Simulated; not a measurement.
# GaCs2Cl6Na, r2SCAN with spin-orbit coupling: a self-consistent calculation at fixed positions

Program: an electronic-structure code (development build), plane waves with its own PAW datasets. The cell is a known structure type with other elements put in, at an estimated volume. It was generated, and needn't be a real material.

## Input

Lengths are in Å, energies in eV and positions fractional. Keys for the starting density, mixing and convergence are left out.

```yaml
crystal:
  lattice:
    - [0.0, 5.293056, 5.293056]
    - [5.293056, 0.0, 5.293056]
    - [5.293056, 5.293056, 0.0]
  atoms:
    - { symbol: Ga, position: [0.5, 0.5, 0.5] }
    - { symbol: Cs, position: [0.25, 0.25, 0.25] }
    - { symbol: Cs, position: [0.75, 0.75, 0.75] }
    - { symbol: Cl, position: [0.73859, 0.26141, 0.26141] }
    - { symbol: Cl, position: [0.26141, 0.73859, 0.26141] }
    - { symbol: Cl, position: [0.26141, 0.73859, 0.73859] }
    - { symbol: Cl, position: [0.73859, 0.26141, 0.73859] }
    - { symbol: Cl, position: [0.26141, 0.26141, 0.73859] }
    - { symbol: Cl, position: [0.73859, 0.73859, 0.26141] }
    - { symbol: Na, position: [0.0, 0.0, 0.0] }
kpoints:
  mp_grid: { grid: [3, 3, 3], shift: [0.0, 0.0, 0.0] }
magnetization:
  noncollinear: true
  spin_orbit: true
scf:
  occupations: { method: fermi_dirac }
hamiltonian:
  pseudopotentials: { kind: paw_fr }
  xc: r2scan
basis:
  ecutwfc: 500
```

## Result

- Free energy: -23140.2151 eV per cell, -2314.0215 eV per atom (its zero depends on the PAW datasets)
- Energy extrapolated to zero smearing: -23140.2151 eV per cell
- Valence electrons: 82
- k-points at the start of the run: 4
- Spin: spinor wavefunctions, with every site's spin moment under 0.01 μB

Electrons near each atom are the smooth valence density's integral over a sphere (radii in Å: Ga 1.40, Cs 1.40, Cl 1.28, Na 1.40). The spheres may overlap, only waves up to 11 Å⁻¹ are summed, and the values aren't ionic charges.

| Atom | Electrons |
|---|---|
| Ga 1 | 11.56 |
| Cs 2 | 6.65 |
| Cs 3 | 6.65 |
| Cl 4 | 6.21 |
| Cl 5 | 6.21 |
| Cl 6 | 6.21 |
| Cl 7 | 6.21 |
| Cl 8 | 6.21 |
| Cl 9 | 6.21 |
| Na 10 | 8.24 |

Long-wave Fourier components of the smooth valence density, as its integral over the cell times exp(-iG·r), in electrons:

| h k l | d, Å | Re | Im |
|---|---|---|---|
| 0 0 1 | 6.112 | -5.99 | 0.00 |
| 0 1 0 | 6.112 | -5.99 | 0.00 |
| 1 0 0 | 6.112 | -5.99 | 0.00 |
| 1 1 1 | 6.112 | -5.99 | 0.00 |
| 0 1 1 | 5.293 | 18.2 | 0.00 |
| 1 0 1 | 5.293 | 18.2 | 0.00 |
| 1 1 0 | 5.293 | 18.2 | 0.00 |
| 1 1 2 | 3.743 | 16.5 | 0.00 |
| 1 2 1 | 3.743 | 16.5 | 0.00 |
| 1 -1 0 | 3.743 | 16.5 | 0.00 |
| 2 1 1 | 3.743 | 16.5 | 0.00 |
| 0 1 -1 | 3.743 | 16.5 | 0.00 |
| 1 0 -1 | 3.743 | 16.5 | 0.00 |
| 2 2 1 | 3.192 | -1.83 | 0.00 |

This state isn't known to be the ground state.
